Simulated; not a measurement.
# K4O4Ag4, PBE: a self-consistent calculation at fixed positions

Program: an electronic-structure code (development build), plane waves with its own PAW datasets. The cell is a slab in vacuum. It was generated, and needn't be a real material.

## Input

Lengths are in Å, energies in eV and positions fractional. Keys for the starting density, mixing and convergence are left out.

```yaml
crystal:
  lattice:
    - [5.571187, 0.0, 0.0]
    - [-2.466066, -6.949351, 0.0]
    - [0.0, 0.0, 21.83007111]
  atoms:
    - { symbol: K, position: [0.866279, 0.155175, 0.38937116] }
    - { symbol: K, position: [0.144999, 0.806162, 0.40075429] }
    - { symbol: K, position: [0.190361, 0.778299, 0.61062885] }
    - { symbol: K, position: [0.822354, 0.11979, 0.60318503] }
    - { symbol: O, position: [0.357086, 0.146865, 0.41009357] }
    - { symbol: O, position: [0.628669, 0.791591, 0.4123921] }
    - { symbol: O, position: [0.651744, 0.774976, 0.60395617] }
    - { symbol: O, position: [0.366909, 0.192402, 0.5898196] }
    - { symbol: Ag, position: [0.474237, 0.490686, 0.40952007] }
    - { symbol: Ag, position: [0.660245, 0.752032, 0.50024106] }
    - { symbol: Ag, position: [0.475467, 0.424012, 0.59371485] }
    - { symbol: Ag, position: [0.386397, 0.134695, 0.49704373] }
kpoints:
  mp_grid: { grid: [4, 3, 1], shift: [0.0, 0.5, 0.0] }
magnetization:
  spin_polarized: false
scf:
  occupations: { method: fermi_dirac, width: 0.0208 }
  lower_state_search: "off"
hamiltonian:
  pseudopotentials: { kind: paw }
  xc: pbe
efield:
  axis: 3
  dipole_correction: true
  amplitude: 0.145
basis:
  ecutwfc: 420
```

## Result

- Free energy: -38777.8868 eV per cell, -3231.4906 eV per atom (its zero depends on the PAW datasets)
- Energy extrapolated to zero smearing: -38777.8868 eV per cell
- Valence electrons: 136
- k-points at the start of the run: 7
- Spin: not polarised

Electrons near each atom are the smooth valence density's integral over a sphere (radii in Å: K 1.40, O 0.95, Ag 1.40). The spheres may overlap, only waves up to 11 Å⁻¹ are summed, and the values aren't ionic charges.

| Atom | Electrons |
|---|---|
| K 1 | 7.84 |
| K 2 | 7.90 |
| K 3 | 7.84 |
| K 4 | 7.89 |
| O 5 | 5.58 |
| O 6 | 5.59 |
| O 7 | 5.48 |
| O 8 | 5.93 |
| Ag 9 | 18.01 |
| Ag 10 | 18.20 |
| Ag 11 | 19.01 |
| Ag 12 | 18.35 |

Long-wave Fourier components of the smooth valence density, as its integral over the cell times exp(-iG·r), in electrons:

| h k l | d, Å | Re | Im |
|---|---|---|---|
| 0 0 1 | 21.830 | -117 | 0.68 |
| 0 0 2 | 10.915 | 68.9 | -0.23 |
| 0 0 3 | 7.277 | -12.2 | -1.69 |
| 0 1 0 | 6.949 | 1.06 | -0.02 |
| 0 1 1 | 6.622 | -0.26 | -0.98 |
| 0 1 -1 | 6.622 | -4.03 | 0.13 |
| 0 1 2 | 5.862 | 1.13 | 2.49 |
| 0 1 -2 | 5.862 | 9.31 | 0.89 |
| 0 0 4 | 5.457 | -30.5 | 4.32 |
| 1 0 0 | 5.250 | -53.5 | -2.42 |
| 1 0 1 | 5.105 | 47.9 | -0.35 |
| 1 0 -1 | 5.105 | 49.2 | 3.82 |
| 1 -1 0 | 5.087 | 42.8 | -8.70 |
| 0 1 3 | 5.026 | -3.47 | -4.18 |

This state isn't known to be the ground state.
